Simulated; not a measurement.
# Hg3Y, a composed functional: a self-consistent calculation at fixed positions

Program: an electronic-structure code (development build), plane waves with its own PAW datasets. The cell is a known structure type with other elements put in, then strained and with its atoms displaced. It was generated, and needn't be a real material.

## Input

Lengths are in Å, energies in eV and positions fractional. Keys for the starting density, mixing and convergence are left out.

```yaml
crystal:
  lattice:
    - [0.007092, 3.739648, 3.767566]
    - [3.719975, -0.001365, 3.776023]
    - [3.69985, 3.72798, 0.018759]
  atoms:
    - { symbol: Hg, position: [0.205365, 0.278525, 0.283016] }
    - { symbol: Hg, position: [0.724605, 0.743474, 0.833767] }
    - { symbol: "Y", position: [0.005815, 0.946061, 0.06011] }
    - { symbol: Hg, position: [0.542876, 0.501503, 0.478919] }
kpoints:
  mp_grid: { grid: [4, 4, 4], shift: [0.5, 0.5, 0.0] }
magnetization:
  spin_polarized: false
scf:
  occupations: { method: fermi_dirac, width: 0.0128 }
  lower_state_search: "off"
hamiltonian:
  pseudopotentials: { kind: paw }
  xc: { exchange: { rpw86: 0.58, pbe: 0.42 }, correlation: pbe }
basis:
  ecutwfc: 420
```

## Result

- Free energy: -45453.2918 eV per cell, -11363.3230 eV per atom (its zero depends on the PAW datasets)
- Energy extrapolated to zero smearing: -45453.2914 eV per cell
- Valence electrons: 71
- k-points at the start of the run: 32
- Spin: not polarised

Electrons near each atom are the smooth valence density's integral over a sphere (radii in Å: Hg 1.40, Y 1.40). The spheres may overlap, only waves up to 11 Å⁻¹ are summed, and the values aren't ionic charges.

| Atom | Electrons |
|---|---|
| Hg 1 | 18.62 |
| Hg 2 | 18.62 |
| Y 3 | 8.77 |
| Hg 4 | 18.56 |

Long-wave Fourier components of the smooth valence density, as its integral over the cell times exp(-iG·r), in electrons:

| h k l | d, Å | Re | Im |
|---|---|---|---|
| 0 1 0 | 4.324 | -12.4 | 2.84 |
| 1 1 1 | 4.321 | -11.7 | 2.50 |
| 1 0 0 | 4.310 | -6.11 | 4.30 |
| 0 0 1 | 4.292 | -4.25 | -6.49 |
| 1 1 0 | 3.762 | -8.71 | -6.43 |
| 1 0 1 | 3.735 | -7.83 | -0.46 |
| 0 1 1 | 3.706 | -5.50 | 13.8 |
| 2 1 1 | 2.654 | 36.6 | -4.91 |
| 1 2 1 | 2.650 | 36.6 | -6.84 |
| 0 1 -1 | 2.647 | 34.8 | 7.60 |
| 1 -1 0 | 2.635 | 35.6 | 1.77 |
| 1 0 -1 | 2.631 | 32.6 | 9.31 |
| 1 1 2 | 2.626 | 32.7 | -13.7 |
| 2 2 1 | 2.270 | -3.88 | 4.57 |

This state isn't known to be the ground state.
